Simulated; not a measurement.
# Sb2I6, PBE: a self-consistent calculation at fixed positions

Program: an electronic-structure code (development build), plane waves with its own PAW datasets. The cell is strained, with displaced atoms. It was generated, and needn't be a real material.

## Input

Lengths are in Å, energies in eV and positions fractional. Keys for the starting density, mixing and convergence are left out.

```yaml
crystal:
  lattice:
    - [3.77482, 6.512826, 0.022428]
    - [-3.774214, 6.512477, -0.015118]
    - [0.034768, -4.337837, 6.935502]
  atoms:
    - { symbol: Sb, position: [0.177078, 0.196468, 0.545145] }
    - { symbol: Sb, position: [0.822883, 0.814551, 0.455543] }
    - { symbol: I, position: [0.426275, 0.077889, 0.244824] }
    - { symbol: I, position: [0.735897, 0.420154, 0.238565] }
    - { symbol: I, position: [0.078639, 0.742864, 0.237833] }
    - { symbol: I, position: [0.572514, 0.925476, 0.760882] }
    - { symbol: I, position: [0.25604, 0.569789, 0.753411] }
    - { symbol: I, position: [0.911701, 0.254308, 0.747156] }
kpoints:
  mp_grid: { grid: [3, 3, 3], shift: [0.5, 0.0, 0.5] }
magnetization:
  spin_polarized: false
scf:
  occupations: { method: fermi_dirac }
  lower_state_search: "off"
hamiltonian:
  pseudopotentials: { kind: paw }
  xc: pbe
basis:
  ecutwfc: 420
```

## Result

- Free energy: -58049.0482 eV per cell, -7256.1310 eV per atom (its zero depends on the PAW datasets)
- Energy extrapolated to zero smearing: -58049.0482 eV per cell
- Valence electrons: 132
- k-points at the start of the run: 14
- Spin: not polarised

Electrons near each atom are the smooth valence density's integral over a sphere (radii in Å: Sb 1.40, I 1.40). The spheres may overlap, only waves up to 11 Å⁻¹ are summed, and the values aren't ionic charges.

| Atom | Electrons |
|---|---|
| Sb 1 | 12.87 |
| Sb 2 | 12.83 |
| I 3 | 15.04 |
| I 4 | 15.04 |
| I 5 | 15.05 |
| I 6 | 15.04 |
| I 7 | 15.08 |
| I 8 | 15.05 |

Long-wave Fourier components of the smooth valence density, as its integral over the cell times exp(-iG·r), in electrons:

| h k l | d, Å | Re | Im |
|---|---|---|---|
| 0 0 1 | 6.938 | -21.4 | 0.07 |
| 1 0 0 | 6.248 | 8.47 | 0.66 |
| 0 1 0 | 6.217 | 8.08 | -1.45 |
| 1 1 -1 | 6.213 | 9.61 | 0.68 |
| 0 1 -1 | 5.552 | -17.3 | 1.72 |
| 1 1 0 | 5.524 | -17.2 | 2.09 |
| 1 0 -1 | 5.509 | -18.6 | -0.01 |
| 1 0 1 | 4.088 | -2.93 | 0.52 |
| 1 1 -2 | 4.063 | -2.56 | 1.47 |
| 0 1 1 | 4.054 | 0.36 | 1.08 |
| 1 -1 0 | 3.774 | -15.8 | 0.29 |
| 2 1 -1 | 3.764 | -13.0 | -1.77 |
| 1 2 -1 | 3.764 | -16.8 | -2.25 |
| 0 1 -2 | 3.523 | 17.3 | -1.34 |

This state isn't known to be the ground state.
